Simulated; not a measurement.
# Se4TiZr, PBE: a self-consistent calculation at fixed positions

Program: an electronic-structure code (development build), plane waves with its own PAW datasets. The cell matches entry 1523424 of the Crystallography Open Database, at 1.037 times its volume per atom.

## Input

Lengths are in Å, energies in eV and positions fractional. Keys for the starting density, mixing and convergence are left out.

```yaml
crystal:
  lattice:
    - [6.173974, 0.0, 0.0]
    - [0.0, 3.713494, 0.0]
    - [0.0, 0.0, 6.275187]
  atoms:
    - { symbol: Se, position: [0.25, 0.0, 0.33] }
    - { symbol: Se, position: [0.75, 0.0, 0.67] }
    - { symbol: Ti, position: [0.0, 0.0, 0.0] }
    - { symbol: Se, position: [0.25, 0.5, 0.83] }
    - { symbol: Se, position: [0.75, 0.5, 0.17] }
    - { symbol: Zr, position: [0.0, 0.5, 0.5] }
kpoints:
  mp_grid: { grid: [3, 5, 3], shift: [0.5, 0.5, 0.0] }
magnetization:
  spin_polarized: false
scf:
  occupations: { method: fermi_dirac }
  lower_state_search: "off"
hamiltonian:
  pseudopotentials: { kind: paw }
  xc: pbe
basis:
  ecutwfc: 420
```

## Result

- Free energy: -28566.9952 eV per cell, -4761.1659 eV per atom (its zero depends on the PAW datasets)
- Energy extrapolated to zero smearing: -28566.9822 eV per cell
- Valence electrons: 88
- k-points at the start of the run: 15
- Spin: not polarised

Electrons near each atom are the smooth valence density's integral over a sphere (radii in Å: Se 1.40, Ti 1.40, Zr 1.40). The spheres may overlap, only waves up to 11 Å⁻¹ are summed, and the values aren't ionic charges.

| Atom | Electrons |
|---|---|
| Se 1 | 15.12 |
| Se 2 | 15.12 |
| Ti 3 | 10.79 |
| Se 4 | 15.07 |
| Se 5 | 15.07 |
| Zr 6 | 10.14 |

Long-wave Fourier components of the smooth valence density, as its integral over the cell times exp(-iG·r), in electrons:

| h k l | d, Å | Re | Im |
|---|---|---|---|
| 0 0 1 | 6.275 | 0.52 | 0.00 |
| 1 0 0 | 6.174 | 20.1 | 0.00 |
| 1 0 1 | 4.401 | 0.84 | 0.00 |
| 1 0 -1 | 4.401 | 0.88 | 0.00 |
| 0 1 0 | 3.713 | 1.09 | 0.00 |
| 0 1 1 | 3.196 | -8.01 | 0.00 |
| 0 1 -1 | 3.196 | -8.01 | 0.00 |
| 1 1 0 | 3.182 | 1.28 | 0.00 |
| 1 -1 0 | 3.182 | 1.28 | 0.00 |
| 0 0 2 | 3.138 | -10.4 | 0.00 |
| 2 0 0 | 3.087 | -30.9 | 0.00 |
| 1 1 1 | 2.838 | -24.5 | 0.00 |
| 1 1 -1 | 2.838 | 49.1 | 0.00 |
| 1 -1 1 | 2.838 | -24.5 | 0.00 |

This state isn't known to be the ground state.
